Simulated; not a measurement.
# TlC4F5, PBE: a self-consistent calculation at fixed positions

Program: an electronic-structure code (development build), plane waves with its own PAW datasets. The cell is a crystal's, with a point defect. It was generated, and needn't be a real material.

## Input

Lengths are in Å, energies in eV and positions fractional. Keys for the starting density, mixing and convergence are left out.

```yaml
crystal:
  lattice:
    - [5.040682, -0.004373, 0.073479]
    - [-1.725205, 5.516569, 0.072588]
    - [-2.067023, -2.251491, 5.55139]
  atoms:
    - { symbol: Tl, position: [0.000631, 0.989129, 0.99176] }
    - { symbol: C, position: [0.221133, 0.131313, 0.820165] }
    - { symbol: C, position: [0.789149, 0.882875, 0.202122] }
    - { symbol: F, position: [0.368172, 0.014018, 0.741142] }
    - { symbol: F, position: [0.603153, 0.998603, 0.251613] }
    - { symbol: C, position: [0.174747, 0.308832, 0.720682] }
    - { symbol: C, position: [0.822072, 0.679715, 0.234658] }
    - { symbol: F, position: [0.353026, 0.411773, 0.634059] }
    - { symbol: F, position: [0.667131, 0.588597, 0.388958] }
    - { symbol: F, position: [0.009534, 0.449484, 0.76278] }
kpoints:
  mp_grid: { grid: [4, 4, 3], shift: [0.0, 0.0, 0.5] }
magnetization:
  spin_polarized: false
scf:
  occupations: { method: methfessel_paxton, width: 0.161 }
hamiltonian:
  pseudopotentials: { kind: paw }
  xc: pbe
total_charge: -2
basis:
  ecutwfc: 420
```

## Result

- Free energy: -16467.6395 eV per cell, -1646.7639 eV per atom (its zero depends on the PAW datasets)
- Energy extrapolated to zero smearing: -16467.6398 eV per cell
- Valence electrons: 66
- k-points at the start of the run: 26
- Spin: not polarised

Electrons near each atom are the smooth valence density's integral over a sphere (radii in Å: Tl 1.40, C 1.06, F 0.96). The spheres may overlap, only waves up to 11 Å⁻¹ are summed, and the values aren't ionic charges.

| Atom | Electrons |
|---|---|
| Tl 1 | 11.88 |
| C 2 | 5.25 |
| C 3 | 4.90 |
| F 4 | 6.96 |
| F 5 | 6.85 |
| C 6 | 5.64 |
| C 7 | 4.37 |
| F 8 | 6.96 |
| F 9 | 6.74 |
| F 10 | 6.84 |

Long-wave Fourier components of the smooth valence density, as its integral over the cell times exp(-iG·r), in electrons:

| h k l | d, Å | Re | Im |
|---|---|---|---|
| 0 0 1 | 5.620 | 3.60 | 7.10 |
| 0 1 0 | 5.151 | 7.95 | -1.86 |
| 0 1 -1 | 4.734 | 1.20 | 6.48 |
| 1 0 -1 | 4.460 | -11.2 | -6.68 |
| 1 0 0 | 4.384 | 3.82 | -0.51 |
| 1 -1 0 | 4.298 | 15.0 | -0.58 |
| 1 -1 -1 | 3.601 | 0.66 | 2.80 |
| 0 1 1 | 3.260 | 28.7 | -4.85 |
| 1 -1 1 | 3.254 | 2.69 | -3.16 |
| 1 1 -1 | 3.181 | 1.08 | 5.14 |
| 1 0 -2 | 2.990 | 13.0 | -0.12 |
| 0 1 -2 | 2.950 | 3.67 | 2.78 |
| 1 0 1 | 2.922 | 33.0 | 5.00 |
| 1 1 0 | 2.825 | -12.7 | -1.40 |

This state isn't known to be the ground state.
